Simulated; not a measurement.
# Lu2Ga2O7, PBE with spin-orbit coupling: a self-consistent calculation at fixed positions

Program: an electronic-structure code (development build), plane waves with its own PAW datasets. The cell is a known structure type with other elements put in, then strained and with its atoms displaced. It was generated, and needn't be a real material.

## Input

Lengths are in Å, energies in eV and positions fractional. Keys for the starting density, mixing and convergence are left out.

```yaml
crystal:
  lattice:
    - [3.414461, 4.445649, -0.005588]
    - [3.427401, -4.455553, 0.02224]
    - [0.97894, 0.013083, -4.678878]
  atoms:
    - { symbol: Lu, position: [0.300291, 0.695297, 0.999352] }
    - { symbol: Lu, position: [0.702226, 0.304753, 0.994495] }
    - { symbol: Ga, position: [0.218883, 0.213867, 0.593022] }
    - { symbol: Ga, position: [0.774059, 0.776919, 0.417525] }
    - { symbol: O, position: [0.99959, 0.996458, 0.499115] }
    - { symbol: O, position: [0.396276, 0.387967, 0.263227] }
    - { symbol: O, position: [0.616333, 0.608172, 0.712412] }
    - { symbol: O, position: [0.38207, 0.07472, 0.787916] }
    - { symbol: O, position: [0.909196, 0.608017, 0.222985] }
    - { symbol: O, position: [0.620846, 0.921182, 0.215223] }
    - { symbol: O, position: [0.09151, 0.389163, 0.781533] }
kpoints:
  mp_grid: { grid: [4, 4, 4], shift: [0.5, 0.5, 0.5] }
magnetization:
  noncollinear: true
  spin_orbit: true
scf:
  occupations: { method: fermi_dirac }
hamiltonian:
  pseudopotentials: { kind: paw_fr }
  xc: pbe
basis:
  ecutwfc: 420
```

## Result

- Free energy: -41039.9374 eV per cell, -3730.9034 eV per atom (its zero depends on the PAW datasets)
- Energy extrapolated to zero smearing: -41039.7603 eV per cell
- Valence electrons: 118
- k-points at the start of the run: 32
- Spin: spinor wavefunctions, with every site's spin moment under 0.01 μB

Electrons near each atom are the smooth valence density's integral over a sphere (radii in Å: Lu 1.40, Ga 1.40, O 0.95). The spheres may overlap, only waves up to 11 Å⁻¹ are summed, and the values aren't ionic charges.

| Atom | Electrons |
|---|---|
| Lu 1 | 23.01 |
| Lu 2 | 23.04 |
| Ga 3 | 15.38 |
| Ga 4 | 15.95 |
| O 5 | 5.93 |
| O 6 | 5.72 |
| O 7 | 5.84 |
| O 8 | 5.83 |
| O 9 | 5.81 |
| O 10 | 5.81 |
| O 11 | 5.84 |

Long-wave Fourier components of the smooth valence density, as its integral over the cell times exp(-iG·r), in electrons:

| h k l | d, Å | Re | Im |
|---|---|---|---|
| 0 1 0 | 5.364 | -11.9 | 0.20 |
| 1 0 0 | 5.343 | -11.0 | 0.60 |
| 0 0 1 | 4.681 | 20.5 | 1.20 |
| 1 -1 0 | 4.450 | -2.04 | -0.44 |
| 1 0 1 | 3.850 | -3.07 | -0.68 |
| 0 1 1 | 3.841 | -4.23 | -0.90 |
| 1 1 0 | 3.350 | 6.29 | -1.24 |
| 0 1 -1 | 3.279 | -32.8 | -1.29 |
| 1 0 -1 | 3.264 | -32.0 | -1.26 |
| 1 -1 1 | 3.236 | -51.4 | 0.33 |
| 1 -1 -1 | 3.216 | -52.0 | 0.79 |
| 1 1 1 | 3.030 | 56.0 | 0.99 |
| 1 -2 0 | 2.717 | 26.8 | -0.12 |
| 2 -1 0 | 2.709 | 25.6 | 0.25 |

A later search on this cell and these settings reached a state 2.5 meV per atom lower, so the state above isn't the ground state.
